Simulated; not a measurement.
# Pd4As4Se4, PBE: a self-consistent calculation at fixed positions

Program: an electronic-structure code (development build), plane waves with its own PAW datasets. The cell is a slab in vacuum. It was generated, and needn't be a real material.

## Input

Lengths are in Å, energies in eV and positions fractional. Keys for the starting density, mixing and convergence are left out.

```yaml
crystal:
  lattice:
    - [5.950458, 0.0, 0.0]
    - [-0.22866, -6.054051, 0.0]
    - [0.0, 0.0, 19.62007212]
  atoms:
    - { symbol: Pd, position: [0.033804, 0.048814, 0.57364509] }
    - { symbol: Pd, position: [0.545331, 0.533825, 0.57587371] }
    - { symbol: Pd, position: [0.504591, 0.021904, 0.42485599] }
    - { symbol: Pd, position: [0.016307, 0.52272, 0.41972593] }
    - { symbol: As, position: [0.634098, 0.63673, 0.45712563] }
    - { symbol: As, position: [0.891579, 0.125319, 0.39213234] }
    - { symbol: As, position: [0.13435, 0.423333, 0.54008763] }
    - { symbol: As, position: [0.425772, 0.924948, 0.6085135] }
    - { symbol: Se, position: [0.387386, 0.394899, 0.38678636] }
    - { symbol: Se, position: [0.125977, 0.90121, 0.45902169] }
    - { symbol: Se, position: [0.916429, 0.664235, 0.61321364] }
    - { symbol: Se, position: [0.650002, 0.148455, 0.53817904] }
kpoints:
  mp_grid: { grid: [3, 3, 1], shift: [0.0, 0.5, 0.0] }
magnetization:
  spin_polarized: false
scf:
  occupations: { method: fermi_dirac }
hamiltonian:
  pseudopotentials: { kind: paw }
  xc: pbe
basis:
  ecutwfc: 420
efield:
  axis: 3
  dipole_correction: true
  amplitude: -0.151
```

## Result

- Free energy: -69193.5372 eV per cell, -5766.1281 eV per atom (its zero depends on the PAW datasets)
- Energy extrapolated to zero smearing: -69193.4152 eV per cell
- Valence electrons: 196
- k-points at the start of the run: 5
- Spin: not polarised

Electrons near each atom are the smooth valence density's integral over a sphere (radii in Å: Pd 1.40, As 1.40, Se 1.40). The spheres may overlap, only waves up to 11 Å⁻¹ are summed, and the values aren't ionic charges.

| Atom | Electrons |
|---|---|
| Pd 1 | 17.47 |
| Pd 2 | 17.40 |
| Pd 3 | 17.49 |
| Pd 4 | 17.44 |
| As 5 | 14.05 |
| As 6 | 14.01 |
| As 7 | 14.06 |
| As 8 | 13.98 |
| Se 9 | 15.07 |
| Se 10 | 15.23 |
| Se 11 | 15.08 |
| Se 12 | 15.22 |

Long-wave Fourier components of the smooth valence density, as the integral over the cell of the density times exp(-iG·r), in electrons:

| h k l | d, Å | Re | Im |
|---|---|---|---|
| 0 0 1 | 19.620 | -169 | -1.01 |
| 0 0 2 | 9.810 | 102 | 1.56 |
| 0 0 3 | 6.540 | -21.5 | -1.34 |
| 0 1 0 | 6.054 | 1.88 | -0.50 |
| 1 0 0 | 5.946 | 1.77 | 1.58 |
| 0 1 1 | 5.785 | -15.7 | 3.30 |
| 0 1 -1 | 5.785 | 11.5 | -2.02 |
| 1 0 1 | 5.691 | -4.59 | -0.75 |
| 1 0 -1 | 5.691 | 1.49 | -2.32 |
| 0 1 2 | 5.152 | 19.0 | -4.13 |
| 0 1 -2 | 5.152 | -14.1 | 2.24 |
| 1 0 2 | 5.085 | 5.49 | 0.60 |
| 1 0 -2 | 5.085 | -3.50 | 2.14 |
| 0 0 4 | 4.905 | -41.8 | 0.37 |

This state isn't known to be the ground state.
